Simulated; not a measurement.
# Al4I2La4Au, PBE: a self-consistent calculation at fixed positions

Program: an electronic-structure code (development build), plane waves with its own PAW datasets. The cell is a crystal's, with a point defect. It was generated, and needn't be a real material.

## Input

Lengths are in Å, energies in eV and positions fractional. Keys for the starting density, mixing and convergence are left out.

```yaml
crystal:
  lattice:
    - [4.48566, 0.016513, -0.108292]
    - [-2.228529, 3.977203, 0.153075]
    - [-0.436085, 0.460012, 17.860948]
  atoms:
    - { symbol: Al, position: [0.674158, 0.316563, 0.007956] }
    - { symbol: Al, position: [0.313988, 0.693663, 0.50024] }
    - { symbol: Al, position: [0.675502, 0.356054, 0.502818] }
    - { symbol: Al, position: [0.369015, 0.623534, 0.992599] }
    - { symbol: I, position: [0.376523, 0.663053, 0.254826] }
    - { symbol: I, position: [0.673195, 0.363904, 0.751832] }
    - { symbol: La, position: [0.013245, 0.998688, 0.123625] }
    - { symbol: La, position: [0.938277, 0.94629, 0.612482] }
    - { symbol: La, position: [0.003474, 0.019378, 0.383596] }
    - { symbol: La, position: [0.994597, 0.008026, 0.890049] }
    - { symbol: Au, position: [0.817756, 0.344976, 0.264962] }
kpoints:
  mp_grid: { grid: [5, 5, 1], shift: [0.5, 0.0, 0.0] }
magnetization:
  spin_polarized: false
scf:
  occupations: { method: fermi_dirac, width: 0.0149 }
  lower_state_search: "off"
hamiltonian:
  pseudopotentials: { kind: paw }
  xc: pbe
total_charge: -2
basis:
  ecutwfc: 420
```

## Result

- Free energy: -55308.9566 eV per cell, -5028.0870 eV per atom (its zero depends on the PAW datasets)
- Energy extrapolated to zero smearing: -55308.9541 eV per cell
- Valence electrons: 111
- k-points at the start of the run: 13
- Spin: not polarised

Electrons near each atom are the smooth valence density's integral over a sphere (radii in Å: Al 1.40, I 1.40, La 1.40, Au 1.40). The spheres may overlap, only waves up to 11 Å⁻¹ are summed, and the values aren't ionic charges.

| Atom | Electrons |
|---|---|
| Al 1 | 2.21 |
| Al 2 | 2.22 |
| Al 3 | 2.21 |
| Al 4 | 2.23 |
| I 5 | 15.58 |
| I 6 | 15.17 |
| La 7 | 8.26 |
| La 8 | 8.29 |
| La 9 | 8.33 |
| La 10 | 8.28 |
| Au 11 | 18.39 |

Long-wave Fourier components of the smooth valence density, as its integral over the cell times exp(-iG·r), in electrons:

| h k l | d, Å | Re | Im |
|---|---|---|---|
| 0 0 1 | 17.828 | -2.30 | -19.5 |
| 0 0 2 | 8.914 | -34.3 | 4.45 |
| 0 0 3 | 5.943 | 4.91 | 17.7 |
| 0 0 4 | 4.457 | 20.2 | -6.29 |
| 0 1 0 | 3.982 | -1.96 | -9.79 |
| 0 1 1 | 3.929 | 7.11 | 4.51 |
| 1 0 0 | 3.921 | 11.8 | 17.3 |
| 1 -1 0 | 3.890 | -0.39 | -1.14 |
| 1 -1 -1 | 3.855 | -18.3 | -12.0 |
| 0 1 -1 | 3.844 | -5.45 | -6.26 |
| 1 0 -1 | 3.844 | 7.65 | 1.24 |
| 1 0 1 | 3.815 | -8.71 | -5.91 |
| 1 -1 1 | 3.749 | 21.5 | 11.1 |
| 0 1 2 | 3.706 | 26.1 | 8.39 |

This state isn't known to be the ground state.
